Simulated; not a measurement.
# Cl4PdK2, r2SCAN: a self-consistent calculation at fixed positions

Program: an electronic-structure code (development build), plane waves with its own PAW datasets. The cell is a known structure type with other elements put in, at an estimated volume. It was generated, and needn't be a real material.

## Input

Lengths are in Å, energies in eV and positions fractional. Keys for the starting density, mixing and convergence are left out.

```yaml
crystal:
  lattice:
    - [7.172193, 0.0, 0.0]
    - [0.0, 7.172193, 0.0]
    - [0.0, 0.0, 4.171275]
  atoms:
    - { symbol: Cl, position: [0.23323, 0.23323, 0.0] }
    - { symbol: Cl, position: [0.76677, 0.23323, 0.0] }
    - { symbol: Cl, position: [0.76677, 0.76677, 0.0] }
    - { symbol: Cl, position: [0.23323, 0.76677, 0.0] }
    - { symbol: Pd, position: [0.0, 0.0, 0.0] }
    - { symbol: K, position: [0.5, 0.0, 0.5] }
    - { symbol: K, position: [0.0, 0.5, 0.5] }
kpoints:
  mp_grid: { grid: [3, 3, 4], shift: [0.5, 0.5, 0.0] }
magnetization:
  spin_polarized: false
scf:
  occupations: { method: fermi_dirac }
  lower_state_search: "off"
hamiltonian:
  pseudopotentials: { kind: paw }
  xc: r2scan
basis:
  ecutwfc: 500
```

## Result

- Free energy: -14416.0732 eV per cell, -2059.4390 eV per atom (its zero depends on the PAW datasets)
- Energy extrapolated to zero smearing: -14416.0731 eV per cell
- Valence electrons: 64
- k-points at the start of the run: 9
- Spin: not polarised

Electrons near each atom are the smooth valence density's integral over a sphere (radii in Å: Cl 1.28, Pd 1.40, K 1.40). The spheres may overlap, only waves up to 11 Å⁻¹ are summed, and the values aren't ionic charges.

| Atom | Electrons |
|---|---|
| Cl 1 | 6.23 |
| Cl 2 | 6.23 |
| Cl 3 | 6.23 |
| Cl 4 | 6.23 |
| Pd 5 | 17.24 |
| K 6 | 7.80 |
| K 7 | 7.80 |

Long-wave Fourier components of the smooth valence density, as its integral over the cell times exp(-iG·r), in electrons:

| h k l | d, Å | Re | Im |
|---|---|---|---|
| 0 1 0 | 7.172 | 19.1 | 0.00 |
| 1 0 0 | 7.172 | 19.1 | 0.00 |
| 1 1 0 | 5.072 | 1.42 | 0.00 |
| 1 -1 0 | 5.072 | 1.42 | 0.00 |
| 0 0 1 | 4.171 | 21.1 | 0.00 |
| 0 1 1 | 3.606 | 14.9 | 0.00 |
| 0 1 -1 | 3.606 | 14.9 | 0.00 |
| 1 0 1 | 3.606 | 14.9 | 0.00 |
| 1 0 -1 | 3.606 | 14.9 | 0.00 |
| 0 2 0 | 3.586 | 7.57 | 0.00 |
| 2 0 0 | 3.586 | 7.57 | 0.00 |
| 1 1 1 | 3.222 | 23.0 | 0.00 |
| 1 1 -1 | 3.222 | 23.0 | 0.00 |
| 1 -1 1 | 3.222 | 23.0 | 0.00 |

This state isn't known to be the ground state.
